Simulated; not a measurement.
# CeCuGe3, revPBE: a self-consistent calculation at fixed positions

Program: an electronic-structure code (development build), plane waves with its own PAW datasets. The cell is a known structure type with other elements put in, at an estimated volume. It was generated, and needn't be a real material.

## Input

Lengths are in Å, energies in eV and positions fractional. Keys for the starting density, mixing and convergence are left out.

```yaml
crystal:
  lattice:
    - [0.0, 4.287959, 0.0]
    - [4.287959, 0.0, 0.0]
    - [2.143979, 2.143979, -5.266821]
  atoms:
    - { symbol: Ce, position: [0.1365, 0.1365, 0.727] }
    - { symbol: Cu, position: [0.5221, 0.5221, 0.9558] }
    - { symbol: Ge, position: [0.8858, 0.3858, 0.2284] }
    - { symbol: Ge, position: [0.3858, 0.8858, 0.2284] }
    - { symbol: Ge, position: [0.7504, 0.7504, 0.4992] }
kpoints:
  mp_grid: { grid: [5, 5, 4], shift: [0.0, 0.0, 0.5] }
magnetization:
  spin_polarized: false
scf:
  occupations: { method: fermi_dirac }
  lower_state_search: "off"
hamiltonian:
  pseudopotentials: { kind: paw }
  xc: revpbe
basis:
  ecutwfc: 420
```

## Result

- Free energy: -26109.8248 eV per cell, -5221.9650 eV per atom (its zero depends on the PAW datasets)
- Energy extrapolated to zero smearing: -26109.6700 eV per cell
- Valence electrons: 73
- k-points at the start of the run: 30
- Spin: not polarised

Electrons near each atom are the smooth valence density's integral over a sphere (radii in Å: Ce 1.40, Cu 1.40, Ge 1.40). The spheres may overlap, only waves up to 11 Å⁻¹ are summed, and the values aren't ionic charges.

| Atom | Electrons |
|---|---|
| Ce 1 | 9.33 |
| Cu 2 | 18.70 |
| Ge 3 | 13.01 |
| Ge 4 | 13.01 |
| Ge 5 | 13.19 |

Long-wave Fourier components of the smooth valence density, as the integral over the cell of the density times exp(-iG·r), in electrons:

| h k l | d, Å | Re | Im |
|---|---|---|---|
| 0 0 1 | 5.267 | 6.52 | -11.0 |
| 0 1 0 | 3.971 | -11.6 | 8.28 |
| 0 1 1 | 3.971 | -11.6 | -8.28 |
| 1 0 0 | 3.971 | -11.6 | 8.28 |
| 1 0 1 | 3.971 | -11.6 | -8.28 |
| 1 1 1 | 3.032 | 9.53 | 0.00 |
| 1 -1 0 | 3.032 | 9.53 | 0.00 |
| 0 1 -1 | 2.717 | -15.9 | -5.52 |
| 1 0 -1 | 2.717 | -15.9 | -5.52 |
| 0 1 2 | 2.717 | -15.9 | 5.52 |
| 1 0 2 | 2.717 | -15.9 | 5.52 |
| 0 0 2 | 2.633 | -0.01 | 1.50 |
| 1 1 0 | 2.628 | 1.25 | -24.8 |
| 1 1 2 | 2.628 | 1.25 | 24.8 |

This state isn't known to be the ground state. Spin polarisation was switched off, and a magnetic state may lie much lower.
